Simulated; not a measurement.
# KMgF3, B3LYP: a self-consistent calculation at fixed positions

Program: an electronic-structure code (development build), plane waves with its own PAW datasets. The cell is a known structure type with other elements put in, at an estimated volume, with no exact symmetry. It was generated, and needn't be a real material.

## Input

Lengths are in Å, energies in eV and positions fractional. Keys for the starting density, mixing and convergence are left out.

```yaml
crystal:
  lattice:
    - [3.98558045, 0.00014122, -0.00381899]
    - [0.00014122, 3.98620143, -0.00051781]
    - [-0.00381899, -0.00051781, 3.9780146]
  atoms:
    - { symbol: K, position: [0.503632, 0.453132, 0.530447] }
    - { symbol: Mg, position: [0.99498, 0.94457, 0.967113] }
    - { symbol: F, position: [0.458793, 0.995879, 0.017265] }
    - { symbol: F, position: [0.97523, 0.461898, 0.990063] }
    - { symbol: F, position: [0.981873, 0.988234, 0.5096] }
kpoints:
  mp_grid: { grid: [3, 3, 3], shift: [0, 0, 0] }
magnetization:
  spin_polarized: false
scf:
  occupations: { method: methfessel_paxton, width: 0.0141 }
hamiltonian:
  pseudopotentials: { kind: paw }
  xc: b3lyp
basis:
  ecutwfc: 420
```

## Result

The hybrid ran on the mesh above. Its free energy and density were then corrected to a 5×5×5 mesh, by adding the change that a BLYP run showed between the two meshes.

- Free energy: -5912.4344 eV per cell, -1182.4869 eV per atom (its zero depends on the PAW datasets)
- Valence electrons: 40
- k-points at the start of the run: 14
- Spin: not polarised

Electrons near each atom are the smooth valence density's integral over a sphere (radii in Å: K 1.40, Mg 1.40, F 0.96). The spheres may overlap, only waves up to 11 Å⁻¹ are summed, and the values aren't ionic charges.

| Atom | Electrons |
|---|---|
| K 1 | 7.87 |
| Mg 2 | 10.11 |
| F 3 | 6.79 |
| F 4 | 6.79 |
| F 5 | 6.80 |

Long-wave Fourier components of the smooth valence density, as its integral over the cell times exp(-iG·r), in electrons:

| h k l | d, Å | Re | Im |
|---|---|---|---|
| 0 1 0 | 3.986 | 7.80 | 0.00 |
| 1 0 0 | 3.986 | 7.93 | 0.45 |
| 0 0 1 | 3.978 | 7.74 | 2.90 |
| 1 1 0 | 2.818 | 6.16 | 1.25 |
| 1 -1 0 | 2.818 | 5.87 | -4.24 |
| 1 0 -1 | 2.818 | 6.53 | -2.81 |
| 0 1 -1 | 2.816 | 5.74 | 2.24 |
| 0 1 1 | 2.815 | 5.44 | 2.03 |
| 1 0 1 | 2.813 | 5.91 | 0.69 |
| 1 1 -1 | 2.301 | -10.3 | -5.04 |
| 1 -1 -1 | 2.301 | -11.8 | -4.06 |
| 1 -1 1 | 2.298 | -10.9 | 0.73 |
| 1 1 1 | 2.298 | -11.8 | -0.26 |
| 0 2 0 | 1.993 | 18.4 | 7.98 |

This state isn't known to be the ground state.
